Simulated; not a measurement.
# VF3K, a composed functional: a self-consistent calculation at fixed positions

Program: an electronic-structure code (development build), plane waves with its own PAW datasets. The cell is strained, with displaced atoms. It was generated, and needn't be a real material.

## Input

Lengths are in Å, energies in eV and positions fractional. Keys for the starting density, mixing and convergence are left out.

```yaml
crystal:
  lattice:
    - [4.151643, 0.028131, 0.059839]
    - [0.028131, 4.076924, -0.012933]
    - [0.059839, -0.012933, 4.116155]
  atoms:
    - { symbol: V, position: [0.519586, 0.521387, 0.496301], spin: 2.0 }
    - { symbol: F, position: [0.512267, 0.544257, 0.991019] }
    - { symbol: F, position: [0.003059, 0.467222, 0.531754] }
    - { symbol: F, position: [0.467935, 0.001558, 0.489597] }
    - { symbol: K, position: [0.984212, 0.019758, 0.979425] }
kpoints:
  mp_grid: { grid: [3, 3, 3], shift: [0, 0, 0] }
magnetization:
  spin_polarized: true
scf:
  occupations: { method: fermi_dirac }
hamiltonian:
  pseudopotentials: { kind: paw }
  xc: { preset: r2scan0, exx: 0.374 }
basis:
  ecutwfc: 500
```

## Result

The hybrid ran on the mesh above. Its free energy and density were then corrected to a 4×5×5 mesh, by adding the change that an r2SCAN run showed between the two meshes.

- Free energy: -6892.4696 eV per cell, -1378.4939 eV per atom (its zero depends on the PAW datasets)
- Valence electrons: 43
- k-points at the start of the run: 14
- Spin: collinear
- Total spin moment of the cell: about 3.0 μB

Electrons near each atom are the smooth valence density's integral over a sphere (radii in Å: V 1.40, F 0.96, K 1.40). The spheres may overlap, only waves up to 11 Å⁻¹ are summed, and the values aren't ionic charges. The spin moments are the program's own, from other spheres that don't overlap.

| Atom | Electrons | Spin moment, μB |
|---|---|---|
| V 1 | 12.35 | 2.21 |
| F 2 | 6.81 | 0.03 |
| F 3 | 6.81 | 0.03 |
| F 4 | 6.82 | 0.03 |
| K 5 | 7.83 | 0.00 |

Long-wave Fourier components of the smooth valence density, as its integral over the cell times exp(-iG·r), in electrons:

| h k l | d, Å | Re | Im |
|---|---|---|---|
| 1 0 0 | 4.150 | -9.70 | 0.96 |
| 0 0 1 | 4.115 | -9.79 | 1.79 |
| 0 1 0 | 4.077 | -9.43 | 0.92 |
| 1 0 1 | 2.965 | 7.55 | 3.08 |
| 1 1 0 | 2.929 | 7.26 | -6.24 |
| 0 1 -1 | 2.906 | 7.26 | 1.86 |
| 1 -1 0 | 2.888 | 7.62 | 2.34 |
| 0 1 1 | 2.886 | 7.68 | 0.05 |
| 1 0 -1 | 2.881 | 7.57 | -0.86 |
| 1 1 1 | 2.404 | 11.1 | 1.83 |
| 1 -1 1 | 2.392 | 10.2 | 1.67 |
| 1 1 -1 | 2.368 | 10.6 | 1.86 |
| 1 -1 -1 | 2.337 | 10.8 | 1.69 |
| 2 0 0 | 2.075 | 21.2 | -0.04 |

This state isn't known to be the ground state. A hybrid can settle in a wrong state on a partly filled d or f shell, so these values are doubtful.
